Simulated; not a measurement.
# Pd4Pr4Pb2, a composed functional: a self-consistent calculation at fixed positions

Program: an electronic-structure code (development build), plane waves with its own PAW datasets. The cell is a known structure type with other elements put in, at an estimated volume. It was generated, and needn't be a real material.

## Input

Lengths are in Å, energies in eV and positions fractional. Keys for the starting density, mixing and convergence are left out.

```yaml
crystal:
  lattice:
    - [7.849447, 0.0, 0.0]
    - [0.0, 7.849447, 0.0]
    - [0.0, 0.0, 3.777956]
  atoms:
    - { symbol: Pd, position: [0.3745, 0.8745, 0.0] }
    - { symbol: Pd, position: [0.1255, 0.3745, 0.0] }
    - { symbol: Pd, position: [0.6255, 0.1255, 0.0] }
    - { symbol: Pd, position: [0.8745, 0.6255, 0.0] }
    - { symbol: Pr, position: [0.176, 0.676, 0.5] }
    - { symbol: Pr, position: [0.324, 0.176, 0.5] }
    - { symbol: Pr, position: [0.824, 0.324, 0.5] }
    - { symbol: Pr, position: [0.676, 0.824, 0.5] }
    - { symbol: Pb, position: [0.0, 0.0, 0.0] }
    - { symbol: Pb, position: [0.5, 0.5, 0.0] }
kpoints:
  mp_grid: { grid: [3, 3, 5], shift: [0.5, 0.5, 0.0] }
magnetization:
  spin_polarized: false
scf:
  occupations: { method: fermi_dirac }
  lower_state_search: "off"
hamiltonian:
  pseudopotentials: { kind: paw }
  xc: { exchange: { b88: 0.1, rpw86: 0.9 }, correlation: pbesol }
basis:
  ecutwfc: 420
```

## Result

- Free energy: -80111.5120 eV per cell, -8011.1512 eV per atom (its zero depends on the PAW datasets)
- Energy extrapolated to zero smearing: -80110.6665 eV per cell
- Valence electrons: 152
- k-points at the start of the run: 9
- Spin: not polarised

Electrons near each atom are the smooth valence density's integral over a sphere (radii in Å: Pd 1.40, Pr 1.40, Pb 1.40). The spheres may overlap, only waves up to 11 Å⁻¹ are summed, and the values aren't ionic charges.

| Atom | Electrons |
|---|---|
| Pd 1 | 17.40 |
| Pd 2 | 17.40 |
| Pd 3 | 17.40 |
| Pd 4 | 17.40 |
| Pr 5 | 10.49 |
| Pr 6 | 10.49 |
| Pr 7 | 10.49 |
| Pr 8 | 10.49 |
| Pb 9 | 12.15 |
| Pb 10 | 12.15 |

Long-wave Fourier components of the smooth valence density, as its integral over the cell times exp(-iG·r), in electrons:

| h k l | d, Å | Re | Im |
|---|---|---|---|
| 1 1 0 | 5.550 | -16.4 | 0.00 |
| 1 -1 0 | 5.550 | -16.4 | 0.00 |
| 0 2 0 | 3.925 | 0.32 | 0.00 |
| 2 0 0 | 3.925 | 0.32 | 0.00 |
| 0 0 1 | 3.778 | 43.5 | 0.00 |
| 1 2 0 | 3.510 | 17.4 | 0.00 |
| 1 -2 0 | 3.510 | -17.4 | 0.00 |
| 2 1 0 | 3.510 | -17.4 | 0.00 |
| 2 -1 0 | 3.510 | 17.4 | 0.00 |
| 1 1 1 | 3.123 | -3.55 | 0.00 |
| 1 1 -1 | 3.123 | -3.55 | 0.00 |
| 1 -1 1 | 3.123 | -3.55 | 0.00 |
| 1 -1 -1 | 3.123 | -3.55 | 0.00 |
| 2 2 0 | 2.775 | 20.9 | 0.00 |

This state isn't known to be the ground state.
